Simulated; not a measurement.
# K2Se4Nb2, a composed functional: a self-consistent calculation at fixed positions

Program: an electronic-structure code (development build), plane waves with its own PAW datasets. The cell is strained, with displaced atoms. It was generated, and needn't be a real material.

## Input

Lengths are in Å, energies in eV and positions fractional. Keys for the starting density, mixing and convergence are left out.

```yaml
crystal:
  lattice:
    - [3.509923, 0.000768, 0.000346]
    - [-1.754297, 3.035868, 0.001339]
    - [0.001693, 0.008547, 17.187092]
  atoms:
    - { symbol: K, position: [0.983525, 0.96345, 0.997722] }
    - { symbol: K, position: [0.001439, 0.02126, 0.498112] }
    - { symbol: Se, position: [0.335124, 0.64664, 0.149941] }
    - { symbol: Se, position: [0.673013, 0.324451, 0.657482] }
    - { symbol: Se, position: [0.379928, 0.760387, 0.350286] }
    - { symbol: Se, position: [0.675959, 0.314826, 0.84183] }
    - { symbol: Nb, position: [0.983864, 0.994607, 0.249596] }
    - { symbol: Nb, position: [0.011399, 0.980595, 0.756269] }
kpoints:
  mp_grid: { grid: [6, 6, 1], shift: [0.0, 0.0, 0.0] }
magnetization:
  spin_polarized: false
scf:
  occupations: { method: fermi_dirac }
  lower_state_search: "off"
hamiltonian:
  pseudopotentials: { kind: paw }
  xc: { exchange: r2scan, correlation: pbe }
basis:
  ecutwfc: 500
```

## Result

- Free energy: -34130.8589 eV per cell, -4266.3574 eV per atom (its zero depends on the PAW datasets)
- Energy extrapolated to zero smearing: -34130.8562 eV per cell
- Valence electrons: 108
- k-points at the start of the run: 20
- Spin: not polarised

Electrons near each atom are the smooth valence density's integral over a sphere (radii in Å: K 1.40, Se 1.40, Nb 1.40). The spheres may overlap, only waves up to 11 Å⁻¹ are summed, and the values aren't ionic charges.

| Atom | Electrons |
|---|---|
| K 1 | 7.88 |
| K 2 | 7.87 |
| Se 3 | 15.22 |
| Se 4 | 15.24 |
| Se 5 | 15.25 |
| Se 6 | 15.43 |
| Nb 7 | 11.25 |
| Nb 8 | 11.45 |

Long-wave Fourier components of the smooth valence density, as its integral over the cell times exp(-iG·r), in electrons:

| h k l | d, Å | Re | Im |
|---|---|---|---|
| 0 0 1 | 17.187 | 0.46 | 0.92 |
| 0 0 2 | 8.594 | -29.0 | 1.25 |
| 0 0 3 | 5.729 | -1.36 | -4.06 |
| 0 0 4 | 4.297 | -8.42 | -0.74 |
| 0 0 5 | 3.437 | 1.96 | 0.64 |
| 1 0 0 | 3.039 | 0.10 | 3.28 |
| 1 -1 0 | 3.038 | -2.01 | -0.58 |
| 0 1 0 | 3.036 | 8.41 | 1.33 |
| 1 0 1 | 2.993 | -26.9 | 2.12 |
| 1 0 -1 | 2.993 | 30.5 | -3.19 |
| 1 -1 -1 | 2.992 | -28.1 | 2.01 |
| 1 -1 1 | 2.992 | 32.6 | -0.92 |
| 0 1 1 | 2.990 | 27.9 | -2.56 |
| 0 1 -1 | 2.989 | -35.5 | 3.40 |

This state isn't known to be the ground state.
